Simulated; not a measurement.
# Cu2Na2Br2, r2SCANh: a self-consistent calculation at fixed positions

Program: an electronic-structure code (development build), plane waves with its own PAW datasets. The cell is a known structure type with other elements put in, at an estimated volume. It was generated, and needn't be a real material.

## Input

Lengths are in Å, energies in eV and positions fractional. Keys for the starting density, mixing and convergence are left out.

```yaml
crystal:
  lattice:
    - [4.350731, 0.0, 0.0]
    - [0.0, 4.350731, 0.0]
    - [0.0, 0.0, 7.062488]
  atoms:
    - { symbol: Cu, position: [0.75, 0.25, 0.5], spin: 1.0 }
    - { symbol: Cu, position: [0.25, 0.75, 0.5], spin: 1.0 }
    - { symbol: Na, position: [0.25, 0.25, 0.166] }
    - { symbol: Na, position: [0.75, 0.75, 0.834] }
    - { symbol: Br, position: [0.25, 0.25, 0.723] }
    - { symbol: Br, position: [0.75, 0.75, 0.277] }
kpoints:
  mp_grid: { grid: [3, 3, 2], shift: [0, 0, 0] }
magnetization:
  spin_polarized: true
scf:
  occupations: { method: fermi_dirac }
hamiltonian:
  pseudopotentials: { kind: paw }
  xc: r2scanh
basis:
  ecutwfc: 500
```

## Result

The hybrid ran on the mesh above. Its free energy and density were then corrected to a 4×4×3 mesh, by adding the change that an r2SCAN run showed between the two meshes.

- Free energy: -21823.9617 eV per cell, -3637.3270 eV per atom (its zero depends on the PAW datasets)
- Valence electrons: 70
- k-points at the start of the run: 6
- Spin: collinear, with every site's spin moment under 0.01 μB

Electrons near each atom are the smooth valence density's integral over a sphere (radii in Å: Cu 1.40, Na 1.40, Br 1.40). The spheres may overlap, only waves up to 11 Å⁻¹ are summed, and the values aren't ionic charges.

| Atom | Electrons |
|---|---|
| Cu 1 | 18.27 |
| Cu 2 | 18.27 |
| Na 3 | 8.22 |
| Na 4 | 8.22 |
| Br 5 | 6.13 |
| Br 6 | 6.13 |

Long-wave Fourier components of the smooth valence density, as its integral over the cell times exp(-iG·r), in electrons:

| h k l | d, Å | Re | Im |
|---|---|---|---|
| 0 0 1 | 7.062 | -29.7 | 0.00 |
| 0 1 1 | 3.704 | -4.68 | 0.00 |
| 0 1 -1 | 3.704 | 4.68 | 0.00 |
| 1 0 1 | 3.704 | -4.68 | 0.00 |
| 1 0 -1 | 3.704 | 4.68 | 0.00 |
| 0 0 2 | 3.531 | 17.2 | 0.00 |
| 1 1 0 | 3.076 | 10.2 | 0.00 |
| 1 -1 0 | 3.076 | -10.2 | 0.00 |
| 1 1 1 | 2.821 | -34.1 | 0.00 |
| 1 1 -1 | 2.821 | -34.1 | 0.00 |
| 1 -1 1 | 2.821 | 34.1 | 0.00 |
| 1 -1 -1 | 2.821 | 34.1 | 0.00 |
| 0 1 2 | 2.742 | -12.6 | 0.00 |
| 0 1 -2 | 2.742 | 12.6 | 0.00 |

This state isn't known to be the ground state.
